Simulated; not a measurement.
# Ir2Eu4Si6, PBE: a self-consistent calculation at fixed positions

Program: an electronic-structure code (development build), plane waves with its own PAW datasets. The cell is a known structure type with other elements put in, then strained and with its atoms displaced. It was generated, and needn't be a real material.

## Input

Lengths are in Å, energies in eV and positions fractional. Keys for the starting density, mixing and convergence are left out.

```yaml
crystal:
  lattice:
    - [5.511557, 0.016397, -0.006552]
    - [-2.741578, 4.750423, 0.005046]
    - [-0.010027, 0.003128, 8.411291]
  atoms:
    - { symbol: Ir, position: [0.972909, 0.97685, 0.02884] }
    - { symbol: Ir, position: [0.020174, 0.025956, 0.48443] }
    - { symbol: Eu, position: [0.690605, 0.379695, 0.550477] }
    - { symbol: Eu, position: [0.318075, 0.713041, 0.087013] }
    - { symbol: Eu, position: [0.720531, 0.379086, 0.932284] }
    - { symbol: Eu, position: [0.362438, 0.73038, 0.441307] }
    - { symbol: Si, position: [0.25374, 0.123172, 0.215669] }
    - { symbol: Si, position: [0.16246, 0.324343, 0.72136] }
    - { symbol: Si, position: [0.859448, 0.23898, 0.197539] }
    - { symbol: Si, position: [0.663313, 0.842445, 0.706023] }
    - { symbol: Si, position: [0.760965, 0.6444, 0.263332] }
    - { symbol: Si, position: [0.196877, 0.873224, 0.747188] }
kpoints:
  mp_grid: { grid: [4, 4, 2], shift: [0.0, 0.5, 0.0] }
magnetization:
  spin_polarized: false
scf:
  occupations: { method: fermi_dirac }
  lower_state_search: "off"
hamiltonian:
  pseudopotentials: { kind: paw }
  xc: pbe
basis:
  ecutwfc: 420
```

## Result

- Free energy: -62730.3756 eV per cell, -5227.5313 eV per atom (its zero depends on the PAW datasets)
- Energy extrapolated to zero smearing: -62728.9695 eV per cell
- Valence electrons: 126
- k-points at the start of the run: 16
- Spin: not polarised

Electrons near each atom are the smooth valence density's integral over a sphere (radii in Å: Ir 1.40, Eu 1.40, Si 1.40). The spheres may overlap, only waves up to 11 Å⁻¹ are summed, and the values aren't ionic charges.

| Atom | Electrons |
|---|---|
| Ir 1 | 16.38 |
| Ir 2 | 16.08 |
| Eu 3 | 14.95 |
| Eu 4 | 15.04 |
| Eu 5 | 14.97 |
| Eu 6 | 15.02 |
| Si 7 | 4.16 |
| Si 8 | 3.37 |
| Si 9 | 3.71 |
| Si 10 | 3.41 |
| Si 11 | 3.51 |
| Si 12 | 3.31 |

Long-wave Fourier components of the smooth valence density, as its integral over the cell times exp(-iG·r), in electrons:

| h k l | d, Å | Re | Im |
|---|---|---|---|
| 0 0 1 | 8.411 | -2.07 | -6.77 |
| 1 0 0 | 4.782 | 8.26 | 3.39 |
| 0 1 0 | 4.759 | 5.55 | 6.97 |
| 1 -1 0 | 4.757 | -1.15 | -4.28 |
| 0 0 2 | 4.206 | 45.9 | -6.66 |
| 1 0 -1 | 4.160 | 19.5 | 3.79 |
| 1 0 1 | 4.154 | -8.27 | 1.85 |
| 1 -1 -1 | 4.145 | -15.0 | -1.12 |
| 0 1 1 | 4.143 | 13.3 | -4.99 |
| 0 1 -1 | 4.140 | -14.1 | 8.32 |
| 1 -1 1 | 4.136 | 8.59 | -1.51 |
| 1 0 -2 | 3.161 | 11.9 | 6.97 |
| 1 0 2 | 3.155 | 3.87 | 3.07 |
| 1 -1 -2 | 3.155 | 0.81 | -2.86 |

This state isn't known to be the ground state.
